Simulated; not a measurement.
# Pt2Pb2, a composed functional: a self-consistent calculation at fixed positions

Program: an electronic-structure code (development build), plane waves with its own PAW datasets. The cell is strained, with displaced atoms. It was generated, and needn't be a real material.

## Input

Lengths are in Å, energies in eV and positions fractional. Keys for the starting density, mixing and convergence are left out.

```yaml
crystal:
  lattice:
    - [4.243065, -0.049789, -0.020755]
    - [-2.164651, 3.708549, 0.037326]
    - [-0.026644, 0.039948, 5.408904]
  atoms:
    - { symbol: Pt, position: [0.360434, 0.734364, 0.258813] }
    - { symbol: Pt, position: [0.742396, 0.38654, 0.755832] }
    - { symbol: Pb, position: [0.0595, 0.074355, 0.978487] }
    - { symbol: Pb, position: [0.032658, 0.98474, 0.53544] }
kpoints:
  mp_grid: { grid: [3, 3, 2], shift: [0, 0, 0] }
magnetization:
  spin_polarized: false
scf:
  occupations: { method: fermi_dirac, width: 0.0315 }
hamiltonian:
  pseudopotentials: { kind: paw }
  xc: { preset: r2scan0, exx: 0.113 }
basis:
  ecutwfc: 500
```

## Result

The hybrid ran on the mesh above. Its free energy and density were then corrected to a 5×5×4 mesh, by adding the change that an r2SCAN run showed between the two meshes.

- Free energy: -48906.7684 eV per cell, -12226.6921 eV per atom (its zero depends on the PAW datasets)
- Valence electrons: 64
- k-points at the start of the run: 10
- Spin: not polarised

Electrons near each atom are the smooth valence density's integral over a sphere (radii in Å: Pt 1.40, Pb 1.40). The spheres may overlap, only waves up to 11 Å⁻¹ are summed, and the values aren't ionic charges.

| Atom | Electrons |
|---|---|
| Pt 1 | 17.00 |
| Pt 2 | 17.24 |
| Pb 3 | 12.39 |
| Pb 4 | 12.46 |

Long-wave Fourier components of the smooth valence density, as its integral over the cell times exp(-iG·r), in electrons:

| h k l | d, Å | Re | Im |
|---|---|---|---|
| 0 0 1 | 5.408 | -0.12 | 3.97 |
| 1 -1 0 | 3.714 | 0.55 | -2.83 |
| 0 1 0 | 3.683 | 5.95 | 1.19 |
| 1 0 0 | 3.639 | 8.23 | -2.10 |
| 1 -1 -1 | 3.084 | -16.6 | -1.50 |
| 0 1 1 | 3.065 | 17.7 | -9.75 |
| 1 -1 1 | 3.039 | 17.5 | 5.73 |
| 0 1 -1 | 3.024 | -19.3 | -0.22 |
| 1 0 -1 | 3.021 | 18.8 | -9.44 |
| 1 0 1 | 3.018 | -18.5 | 8.71 |
| 0 0 2 | 2.704 | -7.18 | 0.72 |
| 1 -1 -2 | 2.203 | 19.9 | 1.36 |
| 0 1 2 | 2.195 | 15.5 | -5.69 |
| 1 0 -2 | 2.172 | 13.6 | -2.94 |

This state isn't known to be the ground state.
